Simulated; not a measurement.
# Br2H2Ti2, r2SCAN with spin-orbit coupling: a self-consistent calculation at fixed positions

Program: an electronic-structure code (development build), plane waves with its own PAW datasets. The cell is a known structure type with other elements put in, then strained and with its atoms displaced. It was generated, and needn't be a real material.

## Input

Lengths are in Å, energies in eV and positions fractional. Keys for the starting density, mixing and convergence are left out.

```yaml
crystal:
  lattice:
    - [4.117463, -0.010276, 0.027147]
    - [-0.008504, 3.424927, -0.00798]
    - [0.053805, -0.019112, 8.242155]
  atoms:
    - { symbol: Br, position: [0.008928, 0.082018, 0.303284] }
    - { symbol: Br, position: [0.516974, 0.514334, 0.657705] }
    - { symbol: H, position: [0.024717, 0.060206, 0.910268] }
    - { symbol: H, position: [0.461779, 0.556704, 0.029814] }
    - { symbol: Ti, position: [0.012573, 0.494352, 0.100913], spin: 1, spin_axis: [-0.18364, 0.98275, 0.02185] }
    - { symbol: Ti, position: [0.480679, 0.963093, 0.894415], spin: 1, spin_axis: [-0.18364, 0.98275, 0.02185] }
kpoints:
  mp_grid: { grid: [5, 5, 3], shift: [0.0, 0.0, 0.0] }
magnetization:
  noncollinear: true
  spin_orbit: true
scf:
  occupations: { method: fermi_dirac }
hamiltonian:
  pseudopotentials: { kind: paw_fr }
  xc: r2scan
basis:
  ecutwfc: 500
```

## Result

- Free energy: -10621.1332 eV per cell, -1770.1889 eV per atom (its zero depends on the PAW datasets)
- Energy extrapolated to zero smearing: -10621.0940 eV per cell
- Valence electrons: 40
- k-points at the start of the run: 75
- Spin: spinor wavefunctions
- Total spin moment of the cell: about (-0.7, 3.8, 0.1) μB

Electrons near each atom are the smooth valence density's integral over a sphere (radii in Å: Br 1.40, H 0.66, Ti 1.40). The spheres may overlap, only waves up to 11 Å⁻¹ are summed, and the values aren't ionic charges. The spin moments are the program's own, under a smooth weight round each atom that overlaps its neighbours', so an atom can show some of a neighbour's spin and they needn't add up to the total.

| Atom | Electrons | Spin moment (x, y, z), μB |
|---|---|---|
| Br 1 | 6.31 | -0.01, 0.08, 0.00 |
| Br 2 | 6.14 | -0.01, 0.03, 0.00 |
| H 3 | 0.66 | -0.05, 0.28, 0.01 |
| H 4 | 0.71 | -0.08, 0.42, 0.01 |
| Ti 5 | 11.02 | -0.24, 1.30, 0.03 |
| Ti 6 | 10.82 | -0.24, 1.28, 0.03 |

Long-wave Fourier components of the smooth valence density, as its integral over the cell times exp(-iG·r), in electrons:

| h k l | d, Å | Re | Im |
|---|---|---|---|
| 0 0 1 | 8.242 | 13.8 | -0.03 |
| 0 0 2 | 4.121 | 0.76 | -0.80 |
| 1 0 0 | 4.117 | 0.09 | -1.96 |
| 1 0 1 | 3.703 | 0.66 | -18.3 |
| 1 0 -1 | 3.664 | 1.23 | 14.5 |
| 0 1 0 | 3.425 | -0.70 | 0.12 |
| 0 1 -1 | 3.168 | 3.22 | -2.67 |
| 0 1 1 | 3.158 | -2.35 | 5.76 |
| 1 0 2 | 2.932 | -0.32 | -9.35 |
| 1 0 -2 | 2.894 | -1.66 | 8.11 |
| 0 0 3 | 2.747 | -0.01 | 1.79 |
| 0 1 -2 | 2.640 | -0.75 | -15.0 |
| 1 -1 0 | 2.639 | -7.74 | 3.02 |
| 0 1 2 | 2.628 | -1.86 | 17.4 |

This state isn't known to be the ground state.
